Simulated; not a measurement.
# Ge2F10Li2Ta2, a composed functional: a self-consistent calculation at fixed positions

Program: an electronic-structure code (development build), plane waves with its own PAW datasets. The cell is a known structure type with other elements put in, at an estimated volume. It was generated, and needn't be a real material.

## Input

Lengths are in Å, energies in eV and positions fractional. Keys for the starting density, mixing and convergence are left out.

```yaml
crystal:
  lattice:
    - [3.989706, 4.274122, 0.0]
    - [3.989706, -4.274122, 0.0]
    - [3.893825, 0.0, -6.868319]
  atoms:
    - { symbol: Ge, position: [0.3603, 0.6397, 0.75] }
    - { symbol: Ge, position: [0.6397, 0.3603, 0.25] }
    - { symbol: F, position: [0.7018, 0.6972, 0.6474] }
    - { symbol: F, position: [0.3028, 0.2982, 0.8526] }
    - { symbol: F, position: [0.2982, 0.3028, 0.3526] }
    - { symbol: F, position: [0.6972, 0.7018, 0.1474] }
    - { symbol: F, position: [0.2398, 0.7666, 0.9359] }
    - { symbol: F, position: [0.2334, 0.7602, 0.5641] }
    - { symbol: F, position: [0.7602, 0.2334, 0.0641] }
    - { symbol: F, position: [0.7666, 0.2398, 0.4359] }
    - { symbol: F, position: [0.0688, 0.9312, 0.25] }
    - { symbol: F, position: [0.9312, 0.0688, 0.75] }
    - { symbol: Li, position: [0.292, 0.708, 0.25] }
    - { symbol: Li, position: [0.708, 0.292, 0.75] }
    - { symbol: Ta, position: [0.0, 0.0, 0.0] }
    - { symbol: Ta, position: [0.0, 0.0, 0.5] }
kpoints:
  mp_grid: { grid: [4, 4, 3], shift: [0.0, 0.0, 0.0] }
magnetization:
  spin_polarized: false
scf:
  occupations: { method: fermi_dirac }
  lower_state_search: "off"
hamiltonian:
  pseudopotentials: { kind: paw }
  xc: { exchange: r2scan, correlation: pbesol }
basis:
  ecutwfc: 500
```

## Result

- Free energy: -37049.0930 eV per cell, -2315.5683 eV per atom (its zero depends on the PAW datasets)
- Energy extrapolated to zero smearing: -37048.7990 eV per cell
- Valence electrons: 130
- k-points at the start of the run: 17
- Spin: not polarised

Electrons near each atom are the smooth valence density's integral over a sphere (radii in Å: Ge 1.40, F 0.96, Li 1.40, Ta 1.40). The spheres may overlap, only waves up to 11 Å⁻¹ are summed, and the values aren't ionic charges.

| Atom | Electrons |
|---|---|
| Ge 1 | 14.13 |
| Ge 2 | 14.13 |
| F 3 | 6.83 |
| F 4 | 6.83 |
| F 5 | 6.83 |
| F 6 | 6.83 |
| F 7 | 6.84 |
| F 8 | 6.84 |
| F 9 | 6.84 |
| F 10 | 6.84 |
| F 11 | 6.84 |
| F 12 | 6.84 |
| Li 13 | 2.74 |
| Li 14 | 2.74 |
| Ta 15 | 11.60 |
| Ta 16 | 11.60 |

Long-wave Fourier components of the smooth valence density, as its integral over the cell times exp(-iG·r), in electrons:

| h k l | d, Å | Re | Im |
|---|---|---|---|
| 0 1 0 | 5.389 | 9.73 | 0.00 |
| 1 0 0 | 5.389 | 9.73 | 0.00 |
| 0 1 1 | 5.349 | -17.9 | 0.00 |
| 1 0 1 | 5.349 | 17.9 | 0.00 |
| 1 -1 0 | 4.274 | 18.5 | 0.00 |
| 1 -1 -1 | 3.629 | 25.7 | 0.00 |
| 1 -1 1 | 3.629 | -25.7 | 0.00 |
| 1 0 -1 | 3.620 | -17.1 | 0.00 |
| 0 1 -1 | 3.620 | 17.1 | 0.00 |
| 0 1 2 | 3.584 | 44.4 | 0.00 |
| 1 0 2 | 3.584 | 44.4 | 0.00 |
| 1 1 0 | 3.471 | 55.9 | 0.00 |
| 0 0 2 | 3.434 | -11.0 | 0.00 |
| 1 1 2 | 3.429 | -11.9 | 0.00 |

This state isn't known to be the ground state.
